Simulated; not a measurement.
# MnCl6Rb2, r2SCAN +U: a self-consistent calculation at fixed positions

Program: an electronic-structure code (development build), plane waves with its own PAW datasets. The cell is a known structure type with other elements put in, at an estimated volume. It was generated, and needn't be a real material.

## Input

Lengths are in Å, energies in eV and positions fractional. Keys for the starting density, mixing and convergence are left out.

```yaml
crystal:
  lattice:
    - [0.0, 4.964213, 4.964213]
    - [4.964213, 0.0, 4.964213]
    - [4.964213, 4.964213, 0.0]
  atoms:
    - { symbol: Mn, position: [0.0, 0.0, 0.0] }
    - { symbol: Cl, position: [0.79, 0.21, 0.21] }
    - { symbol: Cl, position: [0.21, 0.79, 0.21] }
    - { symbol: Cl, position: [0.21, 0.79, 0.79] }
    - { symbol: Cl, position: [0.79, 0.21, 0.79] }
    - { symbol: Cl, position: [0.21, 0.21, 0.79] }
    - { symbol: Cl, position: [0.79, 0.79, 0.21] }
    - { symbol: Rb, position: [0.25, 0.25, 0.25] }
    - { symbol: Rb, position: [0.75, 0.75, 0.75] }
kpoints:
  mp_grid: { grid: [3, 3, 3], shift: [0.0, 0.0, 0.0] }
magnetization:
  spin_polarized: true
scf:
  occupations: { method: fermi_dirac, width: 0.0315 }
hamiltonian:
  pseudopotentials: { kind: paw }
  xc: r2scan
  hubbard:
    projectors: all-electron-ortho-atomic
    sites:
      - { species: Mn, l: d, u_eff: 2.81 }
      - { species: Cl, l: p, u_eff: 0.0 }
    v: [{ species: [Mn, Cl], l: [d, p], v: 0.67, r_cut: 2.502 }]
basis:
  ecutwfc: 500
```

## Result

- Free energy: -16973.7150 eV per cell, -1885.9683 eV per atom (its zero depends on the PAW datasets)
- Energy extrapolated to zero smearing: -16973.7150 eV per cell
- Valence electrons: 75
- k-points at the start of the run: 4
- Spin: collinear
- Total spin moment of the cell: about 3.0 μB

Electrons near each atom are the smooth valence density's integral over a sphere (radii in Å: Mn 1.40, Cl 1.28, Rb 1.40). The spheres may overlap, only waves up to 11 Å⁻¹ are summed, and the values aren't ionic charges. The spin moments are the program's own, from other spheres that don't overlap.

| Atom | Electrons | Spin moment, μB |
|---|---|---|
| Mn 1 | 16.07 | 2.60 |
| Cl 2 | 6.38 | 0.00 |
| Cl 3 | 6.38 | 0.00 |
| Cl 4 | 6.38 | 0.00 |
| Cl 5 | 6.38 | 0.00 |
| Cl 6 | 6.38 | 0.00 |
| Cl 7 | 6.38 | 0.00 |
| Rb 8 | 7.45 | 0.01 |
| Rb 9 | 7.45 | 0.01 |

Long-wave Fourier components of the smooth valence density, as its integral over the cell times exp(-iG·r), in electrons:

| h k l | d, Å | Re | Im |
|---|---|---|---|
| 0 0 1 | 5.732 | 21.9 | 0.00 |
| 0 1 0 | 5.732 | 21.9 | 0.00 |
| 1 0 0 | 5.732 | 21.9 | 0.00 |
| 1 1 1 | 5.732 | 21.9 | 0.00 |
| 0 1 1 | 4.964 | 12.1 | 0.00 |
| 1 0 1 | 4.964 | 12.1 | 0.00 |
| 1 1 0 | 4.964 | 12.1 | 0.00 |
| 1 2 1 | 3.510 | 14.6 | 0.00 |
| 2 1 1 | 3.510 | 14.6 | 0.00 |
| 0 1 -1 | 3.510 | 14.6 | 0.00 |
| 1 0 -1 | 3.510 | 14.6 | 0.00 |
| 1 1 2 | 3.510 | 14.6 | 0.00 |
| 1 -1 0 | 3.510 | 14.6 | 0.00 |
| 0 1 2 | 2.994 | 8.85 | 0.00 |

This state isn't known to be the ground state.
